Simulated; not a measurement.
# O3CoNd, r2SCAN: a self-consistent calculation at fixed positions

Program: an electronic-structure code (development build), plane waves with its own PAW datasets. The cell is disordered. It was generated, and needn't be a real material.

## Input

Lengths are in Å, energies in eV and positions fractional. Keys for the starting density, mixing and convergence are left out.

```yaml
crystal:
  lattice:
    - [3.645711, 0.333312, -0.430103]
    - [-0.059693, 4.811444, 0.042486]
    - [0.103532, 0.309919, 3.296375]
  atoms:
    - { symbol: O, position: [0.811157, 0.344844, 0.060365] }
    - { symbol: O, position: [0.43075, 0.517284, 0.126491] }
    - { symbol: O, position: [0.074506, 0.284463, 0.492667] }
    - { symbol: Co, position: [0.251602, 0.08803, 0.035577] }
    - { symbol: Nd, position: [0.766611, 0.779476, 0.606017] }
kpoints:
  mp_grid: { grid: [5, 4, 6], shift: [0.0, 0.0, 0.5] }
magnetization:
  spin_polarized: false
scf:
  occupations: { method: fermi_dirac, width: 0.0386 }
  lower_state_search: standard
hamiltonian:
  pseudopotentials: { kind: paw }
  xc: r2scan
basis:
  ecutwfc: 500
```

## Result

- Free energy: -14172.5484 eV per cell, -2834.5097 eV per atom (its zero depends on the PAW datasets)
- Energy extrapolated to zero smearing: -14172.5224 eV per cell
- Valence electrons: 49
- k-points at the start of the run: 60
- Spin: not polarised

Electrons near each atom are the smooth valence density's integral over a sphere (radii in Å: O 0.95, Co 1.39, Nd 1.40). The spheres may overlap, only waves up to 11 Å⁻¹ are summed, and the values aren't ionic charges.

| Atom | Electrons |
|---|---|
| O 1 | 5.61 |
| O 2 | 5.58 |
| O 3 | 5.61 |
| Co 4 | 17.00 |
| Nd 5 | 11.61 |

Long-wave Fourier components of the smooth valence density, as its integral over the cell times exp(-iG·r), in electrons:

| h k l | d, Å | Re | Im |
|---|---|---|---|
| 0 1 0 | 4.769 | 5.18 | -6.96 |
| 1 0 0 | 3.662 | 2.41 | -5.52 |
| 0 0 1 | 3.283 | 10.0 | -3.54 |
| 1 1 0 | 3.033 | -9.21 | -14.4 |
| 0 1 1 | 2.853 | -1.03 | -7.39 |
| 1 -1 0 | 2.791 | 12.7 | -4.46 |
| 0 1 -1 | 2.577 | 10.5 | -10.7 |
| 1 0 -1 | 2.555 | 0.66 | -13.7 |
| 0 2 0 | 2.385 | -0.26 | -4.00 |
| 1 0 1 | 2.347 | -9.85 | -8.41 |
| 1 -1 -1 | 2.276 | 1.14 | -12.3 |
| 1 1 -1 | 2.229 | 6.72 | -4.78 |
| 1 1 1 | 2.226 | 0.75 | -12.8 |
| 1 2 0 | 2.082 | -18.4 | -5.70 |

This state isn't known to be the ground state.
